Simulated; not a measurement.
# LaTe, r2SCAN: a self-consistent calculation at fixed positions

Program: an electronic-structure code (development build), plane waves with its own PAW datasets. The cell is a known structure type with other elements put in, then strained and with its atoms displaced. It was generated, and needn't be a real material.

## Input

Lengths are in Å, energies in eV and positions fractional. Keys for the starting density, mixing and convergence are left out.

```yaml
crystal:
  lattice:
    - [0.054857, 3.375576, 3.309576]
    - [3.384857, 0.079231, 3.285202]
    - [3.409838, 3.376184, 0.05425]
  atoms:
    - { symbol: La, position: [0.993095, 0.039729, 0.00188] }
    - { symbol: Te, position: [0.527955, 0.499368, 0.469064] }
kpoints:
  mp_grid: { grid: [5, 5, 5], shift: [0.0, 0.5, 0.5] }
magnetization:
  spin_polarized: false
scf:
  occupations: { method: fermi_dirac }
  lower_state_search: "off"
hamiltonian:
  pseudopotentials: { kind: paw }
  xc: r2scan
basis:
  ecutwfc: 500
```

## Result

- Free energy: -13263.0056 eV per cell, -6631.5028 eV per atom (its zero depends on the PAW datasets)
- Energy extrapolated to zero smearing: -13262.9745 eV per cell
- Valence electrons: 27
- k-points at the start of the run: 63
- Spin: not polarised

Electrons near each atom are the smooth valence density's integral over a sphere (radii in Å: La 1.40, Te 1.40). The spheres may overlap, only waves up to 11 Å⁻¹ are summed, and the values aren't ionic charges.

| Atom | Electrons |
|---|---|
| La 1 | 8.14 |
| Te 2 | 14.24 |

Long-wave Fourier components of the smooth valence density, as its integral over the cell times exp(-iG·r), in electrons:

| h k l | d, Å | Re | Im |
|---|---|---|---|
| 1 1 1 | 3.911 | -5.92 | -1.52 |
| 1 0 0 | 3.828 | -5.59 | 2.24 |
| 0 0 1 | 3.826 | -5.55 | -2.27 |
| 0 1 0 | 3.789 | -5.93 | -1.43 |
| 0 1 1 | 3.369 | 14.7 | 0.80 |
| 1 0 1 | 3.335 | 14.9 | 0.34 |
| 1 1 0 | 3.269 | 14.3 | -2.65 |
| 1 1 2 | 2.399 | 9.74 | 1.05 |
| 2 1 1 | 2.363 | 9.65 | -1.54 |
| 1 2 1 | 2.356 | 9.45 | -0.88 |
| 1 -1 0 | 2.343 | 9.42 | -0.62 |
| 1 0 -1 | 2.336 | 9.09 | -2.49 |
| 0 1 -1 | 2.308 | 9.23 | -1.89 |
| 1 2 2 | 2.047 | -4.52 | -2.05 |

This state isn't known to be the ground state.
